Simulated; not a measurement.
# EuCl2, PBE +U: a self-consistent calculation at fixed positions

Program: an electronic-structure code (development build), plane waves with its own PAW datasets. The cell is a known structure type with other elements put in, at an estimated volume. It was generated, and needn't be a real material.

## Input

Lengths are in Å, energies in eV and positions fractional. Keys for the starting density, mixing and convergence are left out.

```yaml
crystal:
  lattice:
    - [0.0, 3.43501407, 3.43501407]
    - [3.43501407, 0.0, 3.43501407]
    - [3.43501407, 3.43501407, 0.0]
  atoms:
    - { symbol: Eu, position: [0.0, 0.0, 0.0], spin: 7.0 }
    - { symbol: Cl, position: [0.25, 0.25, 0.25] }
    - { symbol: Cl, position: [0.75, 0.75, 0.75] }
kpoints:
  mp_grid: { grid: [5, 5, 5], shift: [0.0, 0.0, 0.0] }
magnetization:
  spin_polarized: true
scf:
  occupations: { method: fermi_dirac }
hamiltonian:
  pseudopotentials: { kind: paw }
  xc: pbe
  hubbard:
    projectors: all-electron-ortho-atomic
    sites: [{ species: Eu, l: f, u_eff: 4.48 }]
basis:
  ecutwfc: 420
```

## Result

- Free energy: -10932.5176 eV per cell, -3644.1725 eV per atom (its zero depends on the PAW datasets)
- Energy extrapolated to zero smearing: -10932.5176 eV per cell
- Valence electrons: 31
- k-points at the start of the run: 10
- Spin: collinear
- Total spin moment of the cell: about 7.0 μB

Electrons near each atom are the smooth valence density's integral over a sphere (radii in Å: Eu 1.40, Cl 1.28). The spheres may overlap, only waves up to 11 Å⁻¹ are summed, and the values aren't ionic charges. The spin moments are the program's own, from other spheres that don't overlap.

| Atom | Electrons | Spin moment, μB |
|---|---|---|
| Eu 1 | 14.81 | 6.89 |
| Cl 2 | 6.27 | -0.01 |
| Cl 3 | 6.27 | -0.01 |

Eigenvalues of the Hubbard occupation matrices (spin up; spin down):

- Eu 1 4f: 1.00 1.00 1.00 1.00 1.00 1.00 1.00; 0.00 0.00 0.00 0.00 0.00 0.00 0.01

Long-wave Fourier components of the smooth valence density, as the integral over the cell of the density times exp(-iG·r), in electrons:

| h k l | d, Å | Re | Im |
|---|---|---|---|
| 0 0 1 | 3.966 | 11.9 | 0.00 |
| 0 1 0 | 3.966 | 11.9 | 0.00 |
| 1 0 0 | 3.966 | 11.9 | 0.00 |
| 1 1 1 | 3.966 | 11.9 | 0.00 |
| 0 1 1 | 3.435 | 2.46 | 0.00 |
| 1 0 1 | 3.435 | 2.46 | 0.00 |
| 1 1 0 | 3.435 | 2.46 | 0.00 |
| 0 1 -1 | 2.429 | 12.8 | 0.00 |
| 1 0 -1 | 2.429 | 12.8 | 0.00 |
| 1 1 2 | 2.429 | 12.8 | 0.00 |
| 1 2 1 | 2.429 | 12.8 | 0.00 |
| 1 -1 0 | 2.429 | 12.8 | 0.00 |
| 2 1 1 | 2.429 | 12.8 | 0.00 |
| 0 1 2 | 2.071 | 6.44 | 0.00 |

This state isn't known to be the ground state.
